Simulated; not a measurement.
# Yb4Sb8, r2SCAN: a self-consistent calculation at fixed positions

Program: an electronic-structure code (development build), plane waves with its own PAW datasets. The cell is a known structure type with other elements put in, at an estimated volume. It was generated, and needn't be a real material.

## Input

Lengths are in Å, energies in eV and positions fractional. Keys for the starting density, mixing and convergence are left out.

```yaml
crystal:
  lattice:
    - [2.499467, 4.329202, 8.079778]
    - [-2.499467, 4.329202, 0.0]
    - [2.499467, 4.329202, -8.079778]
  atoms:
    - { symbol: Yb, position: [0.125, 0.0, 0.875] }
    - { symbol: Yb, position: [0.625, 0.0, 0.375] }
    - { symbol: Yb, position: [0.375, 0.0, 0.625] }
    - { symbol: Yb, position: [0.875, 0.0, 0.125] }
    - { symbol: Sb, position: [0.18718, 0.3334, 0.14612] }
    - { symbol: Sb, position: [0.68718, 0.3334, 0.64612] }
    - { symbol: Sb, position: [0.10383, 0.6667, 0.56277] }
    - { symbol: Sb, position: [0.60383, 0.6667, 0.06277] }
    - { symbol: Sb, position: [0.39612, 0.3334, 0.93718] }
    - { symbol: Sb, position: [0.89612, 0.3334, 0.43718] }
    - { symbol: Sb, position: [0.31282, 0.6667, 0.35388] }
    - { symbol: Sb, position: [0.81282, 0.6667, 0.85388] }
kpoints:
  mp_grid: { grid: [3, 4, 3], shift: [0.0, 0.0, 0.0] }
magnetization:
  spin_polarized: false
scf:
  occupations: { method: fermi_dirac }
hamiltonian:
  pseudopotentials: { kind: paw }
  xc: r2scan
basis:
  ecutwfc: 500
```

## Result

- Free energy: -107220.2687 eV per cell, -8935.0224 eV per atom (its zero depends on the PAW datasets)
- Energy extrapolated to zero smearing: -107220.0618 eV per cell
- Valence electrons: 216
- k-points at the start of the run: 19
- Spin: not polarised

Electrons near each atom are the smooth valence density's integral over a sphere (radii in Å: Yb 1.40, Sb 1.40). The spheres may overlap, only waves up to 11 Å⁻¹ are summed, and the values aren't ionic charges.

| Atom | Electrons |
|---|---|
| Yb 1 | 21.96 |
| Yb 2 | 21.96 |
| Yb 3 | 21.96 |
| Yb 4 | 21.96 |
| Sb 5 | 13.13 |
| Sb 6 | 13.13 |
| Sb 7 | 13.13 |
| Sb 8 | 13.13 |
| Sb 9 | 13.13 |
| Sb 10 | 13.13 |
| Sb 11 | 13.13 |
| Sb 12 | 13.13 |

Long-wave Fourier components of the smooth valence density, as its integral over the cell times exp(-iG·r), in electrons:

| h k l | d, Å | Re | Im |
|---|---|---|---|
| 0 1 0 | 4.329 | 32.3 | 0.01 |
| 1 0 1 | 4.329 | 32.4 | -0.01 |
| 1 1 1 | 4.329 | 32.3 | 0.01 |
| 2 0 -2 | 4.040 | 0.13 | 0.00 |
| 0 0 2 | 3.816 | 18.6 | 0.01 |
| 1 1 -1 | 3.816 | -18.6 | 0.01 |
| 1 -1 -1 | 3.816 | 18.6 | 0.01 |
| 2 0 0 | 3.816 | -18.6 | 0.00 |
| 0 1 2 | 3.816 | -18.6 | 0.01 |
| 2 1 0 | 3.816 | 18.6 | 0.00 |
| 1 0 -3 | 2.954 | -95.5 | 0.01 |
| 2 1 -2 | 2.954 | -95.5 | 0.01 |
| 2 -1 -2 | 2.954 | -95.5 | -0.01 |
| 3 0 -1 | 2.954 | -95.5 | 0.00 |

This state isn't known to be the ground state.
